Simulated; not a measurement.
# S8Y4K2Cu2Se, a composed functional: a self-consistent calculation at fixed positions

Program: an electronic-structure code (development build), plane waves with its own PAW datasets. The cell is a crystal's, with a point defect. It was generated, and needn't be a real material.

## Input

Lengths are in Å, energies in eV and positions fractional. Keys for the starting density, mixing and convergence are left out.

```yaml
crystal:
  lattice:
    - [3.986525, 0.023644, 0.004306]
    - [1.953296, -6.879877, -0.063016]
    - [-0.014911, -0.133494, -13.862656]
  atoms:
    - { symbol: S, position: [0.264656, 0.467063, 0.389745] }
    - { symbol: S, position: [0.738737, 0.515616, 0.888725] }
    - { symbol: S, position: [0.735442, 0.525458, 0.612897] }
    - { symbol: S, position: [0.254483, 0.469447, 0.110708] }
    - { symbol: "Y", position: [0.357006, 0.263585, 0.937086] }
    - { symbol: "Y", position: [0.621694, 0.732135, 0.433862] }
    - { symbol: "Y", position: [0.632586, 0.72966, 0.063215] }
    - { symbol: "Y", position: [0.355295, 0.268094, 0.560581] }
    - { symbol: S, position: [0.998796, 0.004331, 0.999677] }
    - { symbol: S, position: [0.999602, 0.999691, 0.499636] }
    - { symbol: K, position: [0.113611, 0.787051, 0.749678] }
    - { symbol: K, position: [0.88754, 0.220366, 0.248443] }
    - { symbol: S, position: [0.431383, 0.136774, 0.746402] }
    - { symbol: S, position: [0.557735, 0.86822, 0.248356] }
    - { symbol: Cu, position: [0.838644, 0.324004, 0.753297] }
    - { symbol: Cu, position: [0.158836, 0.674673, 0.246854] }
    - { symbol: Se, position: [0.258405, 0.642161, 0.949374] }
kpoints:
  mp_grid: { grid: [5, 3, 2], shift: [0.0, 0.5, 0.0] }
magnetization:
  spin_polarized: false
scf:
  occupations: { method: cold, width: 0.0512 }
  lower_state_search: "off"
hamiltonian:
  pseudopotentials: { kind: paw }
  xc: { exchange: r2scan, correlation: pbesol }
basis:
  ecutwfc: 500
```

## Result

- Free energy: -44607.8817 eV per cell, -2623.9930 eV per atom (its zero depends on the PAW datasets)
- Energy extrapolated to zero smearing: -44607.8817 eV per cell
- Valence electrons: 164
- k-points at the start of the run: 16
- Spin: not polarised

Electrons near each atom are the smooth valence density's integral over a sphere (radii in Å: S 1.32, Y 1.40, K 1.40, Cu 1.40, Se 1.40). The spheres may overlap, only waves up to 11 Å⁻¹ are summed, and the values aren't ionic charges.

| Atom | Electrons |
|---|---|
| S 1 | 5.47 |
| S 2 | 5.81 |
| S 3 | 5.46 |
| S 4 | 5.54 |
| Y 5 | 8.92 |
| Y 6 | 8.70 |
| Y 7 | 9.08 |
| Y 8 | 8.73 |
| S 9 | 5.45 |
| S 10 | 5.39 |
| K 11 | 7.88 |
| K 12 | 7.86 |
| S 13 | 5.48 |
| S 14 | 5.47 |
| Cu 15 | 18.67 |
| Cu 16 | 18.58 |
| Se 17 | 15.88 |

Long-wave Fourier components of the smooth valence density, as its integral over the cell times exp(-iG·r), in electrons:

| h k l | d, Å | Re | Im |
|---|---|---|---|
| 0 0 1 | 13.861 | 15.7 | 4.59 |
| 0 0 2 | 6.930 | -10.4 | 8.58 |
| 0 1 0 | 6.890 | -29.3 | 10.3 |
| 0 1 1 | 6.218 | 23.3 | 8.05 |
| 0 1 -1 | 6.124 | -40.9 | 12.8 |
| 0 1 2 | 4.934 | -1.77 | 3.09 |
| 0 1 -2 | 4.840 | 7.96 | 13.0 |
| 0 0 3 | 4.620 | 5.95 | 10.4 |
| 0 1 3 | 3.872 | -11.5 | -0.11 |
| 1 0 0 | 3.841 | 7.96 | -13.6 |
| 1 1 0 | 3.817 | 17.9 | 5.91 |
| 0 1 -3 | 3.804 | 4.31 | 12.4 |
| 1 0 -1 | 3.709 | 14.2 | -11.3 |
| 1 0 1 | 3.695 | -13.9 | -11.0 |

This state isn't known to be the ground state.
